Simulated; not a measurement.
# Cs3YF6, r2SCAN: a self-consistent calculation at fixed positions

Program: an electronic-structure code (development build), plane waves with its own PAW datasets. The cell is a known structure type with other elements put in, at an estimated volume. It was generated, and needn't be a real material.

## Input

Lengths are in Å, energies in eV and positions fractional. Keys for the starting density, mixing and convergence are left out.

```yaml
crystal:
  lattice:
    - [0.0, 5.00309, 5.00309]
    - [5.00309, 0.0, 5.00309]
    - [5.00309, 5.00309, 0.0]
  atoms:
    - { symbol: Cs, position: [0.5, 0.5, 0.5] }
    - { symbol: Cs, position: [0.25, 0.25, 0.25] }
    - { symbol: Cs, position: [0.75, 0.75, 0.75] }
    - { symbol: "Y", position: [0.0, 0.0, 0.0] }
    - { symbol: F, position: [0.8, 0.2, 0.2] }
    - { symbol: F, position: [0.2, 0.8, 0.2] }
    - { symbol: F, position: [0.2, 0.8, 0.8] }
    - { symbol: F, position: [0.8, 0.2, 0.8] }
    - { symbol: F, position: [0.2, 0.2, 0.8] }
    - { symbol: F, position: [0.8, 0.8, 0.2] }
kpoints:
  mp_grid: { grid: [3, 3, 3], shift: [0.0, 0.0, 0.0] }
magnetization:
  spin_polarized: false
scf:
  occupations: { method: cold, width: 0.1612 }
  lower_state_search: "off"
hamiltonian:
  pseudopotentials: { kind: paw }
  xc: r2scan
basis:
  ecutwfc: 500
```

## Result

- Free energy: -25792.2519 eV per cell, -2579.2252 eV per atom (its zero depends on the PAW datasets)
- Energy extrapolated to zero smearing: -25792.2519 eV per cell
- Valence electrons: 80
- k-points at the start of the run: 4
- Spin: not polarised

Electrons near each atom are the smooth valence density's integral over a sphere (radii in Å: Cs 1.40, Y 1.40, F 0.96). The spheres may overlap, only waves up to 11 Å⁻¹ are summed, and the values aren't ionic charges.

| Atom | Electrons |
|---|---|
| Cs 1 | 6.70 |
| Cs 2 | 6.65 |
| Cs 3 | 6.65 |
| Y 4 | 9.91 |
| F 5 | 6.78 |
| F 6 | 6.78 |
| F 7 | 6.78 |
| F 8 | 6.78 |
| F 9 | 6.78 |
| F 10 | 6.78 |

Long-wave Fourier components of the smooth valence density, as its integral over the cell times exp(-iG·r), in electrons:

| h k l | d, Å | Re | Im |
|---|---|---|---|
| 0 0 1 | 5.777 | 14.6 | 0.00 |
| 0 1 0 | 5.777 | 14.6 | 0.00 |
| 1 0 0 | 5.777 | 14.6 | 0.00 |
| 1 1 1 | 5.777 | 14.6 | 0.00 |
| 0 1 1 | 5.003 | 18.1 | 0.00 |
| 1 0 1 | 5.003 | 18.1 | 0.00 |
| 1 1 0 | 5.003 | 18.1 | 0.00 |
| 0 1 -1 | 3.538 | 10.7 | 0.00 |
| 1 0 -1 | 3.538 | 10.7 | 0.00 |
| 1 1 2 | 3.538 | 10.7 | 0.00 |
| 1 -1 0 | 3.538 | 10.7 | 0.00 |
| 1 2 1 | 3.538 | 10.7 | 0.00 |
| 2 1 1 | 3.538 | 10.7 | 0.00 |
| 0 1 2 | 3.017 | 0.17 | 0.00 |

This state isn't known to be the ground state.
